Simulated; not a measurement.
# Lu4In4Rh4, r2SCAN: a self-consistent calculation at fixed positions

Program: an electronic-structure code (development build), plane waves with its own PAW datasets. The cell is strained, with displaced atoms. It was generated, and needn't be a real material.

## Input

Lengths are in Å, energies in eV and positions fractional. Keys for the starting density, mixing and convergence are left out.

```yaml
crystal:
  lattice:
    - [7.046912, -0.011066, -0.007897]
    - [-0.006623, 4.116705, -0.032192]
    - [-0.009703, -0.066095, 8.413833]
  atoms:
    - { symbol: Lu, position: [0.043574, 0.307803, 0.804712] }
    - { symbol: Lu, position: [0.476172, 0.687706, 0.293809] }
    - { symbol: Lu, position: [0.543151, 0.261674, 0.66838] }
    - { symbol: Lu, position: [0.974191, 0.778745, 0.188993] }
    - { symbol: In, position: [0.126673, 0.293047, 0.44378] }
    - { symbol: In, position: [0.371629, 0.78158, 0.934761] }
    - { symbol: In, position: [0.619698, 0.265261, 0.062969] }
    - { symbol: In, position: [0.835076, 0.662176, 0.551469] }
    - { symbol: Rh, position: [0.745235, 0.247465, 0.370449] }
    - { symbol: Rh, position: [0.798879, 0.795356, 0.876405] }
    - { symbol: Rh, position: [0.224604, 0.269515, 0.148881] }
    - { symbol: Rh, position: [0.229343, 0.781902, 0.636201] }
kpoints:
  mp_grid: { grid: [3, 5, 2], shift: [0.0, 0.0, 0.0] }
magnetization:
  spin_polarized: false
scf:
  occupations: { method: gaussian, width: 0.1481 }
  lower_state_search: "off"
hamiltonian:
  pseudopotentials: { kind: paw }
  xc: r2scan
basis:
  ecutwfc: 500
```

## Result

- Free energy: -107090.4490 eV per cell, -8924.2041 eV per atom (its zero depends on the PAW datasets)
- Energy extrapolated to zero smearing: -107090.4085 eV per cell
- Valence electrons: 220
- k-points at the start of the run: 16
- Spin: not polarised

Electrons near each atom are the smooth valence density's integral over a sphere (radii in Å: Lu 1.40, In 1.40, Rh 1.40). The spheres may overlap, only waves up to 11 Å⁻¹ are summed, and the values aren't ionic charges.

| Atom | Electrons |
|---|---|
| Lu 1 | 22.97 |
| Lu 2 | 22.94 |
| Lu 3 | 22.82 |
| Lu 4 | 22.93 |
| In 5 | 11.79 |
| In 6 | 11.63 |
| In 7 | 11.68 |
| In 8 | 11.89 |
| Rh 9 | 16.57 |
| Rh 10 | 16.32 |
| Rh 11 | 16.45 |
| Rh 12 | 16.37 |

Long-wave Fourier components of the smooth valence density, as the integral over the cell of the density times exp(-iG·r), in electrons:

| h k l | d, Å | Re | Im |
|---|---|---|---|
| 0 0 1 | 8.413 | -2.33 | -3.21 |
| 1 0 0 | 7.047 | 6.24 | 1.05 |
| 1 0 -1 | 5.408 | 7.47 | -8.16 |
| 1 0 1 | 5.396 | 9.67 | 0.79 |
| 0 0 2 | 4.207 | -35.9 | -6.55 |
| 0 1 0 | 4.116 | -14.3 | -2.36 |
| 0 1 -1 | 3.721 | -9.69 | 5.97 |
| 0 1 1 | 3.675 | 27.7 | 10.1 |
| 1 0 -2 | 3.616 | 16.0 | 1.86 |
| 1 0 2 | 3.608 | -22.5 | 13.3 |
| 1 -1 0 | 3.559 | 1.36 | -2.54 |
| 1 1 0 | 3.549 | 2.47 | 5.55 |
| 2 0 0 | 3.523 | 17.9 | -9.67 |
| 1 -1 1 | 3.293 | 19.4 | -9.93 |

This state isn't known to be the ground state.
